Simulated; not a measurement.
# Gd4S8, PBE: a self-consistent calculation at fixed positions

Program: an electronic-structure code (development build), plane waves with its own PAW datasets. The cell is strained, with displaced atoms. It was generated, and needn't be a real material.

## Input

Lengths are in Å, energies in eV and positions fractional. Keys for the starting density, mixing and convergence are left out.

```yaml
crystal:
  lattice:
    - [-3.91476, 7.896305, 3.954583]
    - [3.940439, -0.000226, 3.980714]
    - [3.9271, 3.947766, 0.013113]
  atoms:
    - { symbol: Gd, position: [0.999764, 1.4e-05, 0.993054] }
    - { symbol: Gd, position: [0.503925, 0.49092, 0.001783] }
    - { symbol: Gd, position: [0.127062, 0.371696, 0.249499] }
    - { symbol: Gd, position: [0.622952, 0.885662, 0.258497] }
    - { symbol: S, position: [0.31842, 0.933498, 0.631764] }
    - { symbol: S, position: [0.812618, 0.441975, 0.62265] }
    - { symbol: S, position: [0.063844, 0.685468, 0.623927] }
    - { symbol: S, position: [0.558849, 0.184939, 0.62609] }
    - { symbol: S, position: [0.313705, 0.930967, 0.111335] }
    - { symbol: S, position: [0.815914, 0.427469, 0.130729] }
    - { symbol: S, position: [0.312601, 0.431556, 0.632718] }
    - { symbol: S, position: [0.816729, 0.9318, 0.632434] }
kpoints:
  mp_grid: { grid: [2, 4, 4], shift: [0.5, 0.0, 0.0] }
magnetization:
  spin_polarized: false
scf:
  occupations: { method: fermi_dirac }
  lower_state_search: "off"
hamiltonian:
  pseudopotentials: { kind: paw }
  xc: pbe
basis:
  ecutwfc: 420
```

## Result

- Free energy: -44522.5251 eV per cell, -3710.2104 eV per atom (its zero depends on the PAW datasets)
- Energy extrapolated to zero smearing: -44520.8754 eV per cell
- Valence electrons: 120
- k-points at the start of the run: 16
- Spin: not polarised

Electrons near each atom are the smooth valence density's integral over a sphere (radii in Å: Gd 1.40, S 1.32). The spheres may overlap, only waves up to 11 Å⁻¹ are summed, and the values aren't ionic charges.

| Atom | Electrons |
|---|---|
| Gd 1 | 15.83 |
| Gd 2 | 15.84 |
| Gd 3 | 15.83 |
| Gd 4 | 15.83 |
| S 5 | 5.18 |
| S 6 | 5.16 |
| S 7 | 5.15 |
| S 8 | 5.17 |
| S 9 | 5.17 |
| S 10 | 5.17 |
| S 11 | 5.17 |
| S 12 | 5.17 |

Long-wave Fourier components of the smooth valence density, as its integral over the cell times exp(-iG·r), in electrons:

| h k l | d, Å | Re | Im |
|---|---|---|---|
| 1 0 0 | 9.097 | -0.34 | -0.03 |
| 0 1 0 | 4.787 | 0.84 | -1.58 |
| 1 0 1 | 4.758 | 0.70 | 0.05 |
| 0 1 1 | 4.752 | -1.34 | -1.02 |
| 1 -1 0 | 4.569 | 14.6 | 14.7 |
| 1 1 1 | 4.568 | 17.5 | 15.9 |
| 2 0 0 | 4.548 | 16.2 | -15.5 |
| 0 0 1 | 4.548 | 15.4 | -14.6 |
| 1 1 0 | 3.968 | -0.15 | 1.03 |
| 2 0 1 | 3.948 | -1.03 | 0.47 |
| 1 -1 -1 | 3.927 | -0.51 | -2.69 |
| 2 1 1 | 3.634 | -1.67 | 1.27 |
| 2 -1 0 | 3.619 | 1.64 | 0.49 |
| 1 0 -1 | 3.611 | 0.19 | -1.10 |

This state isn't known to be the ground state.
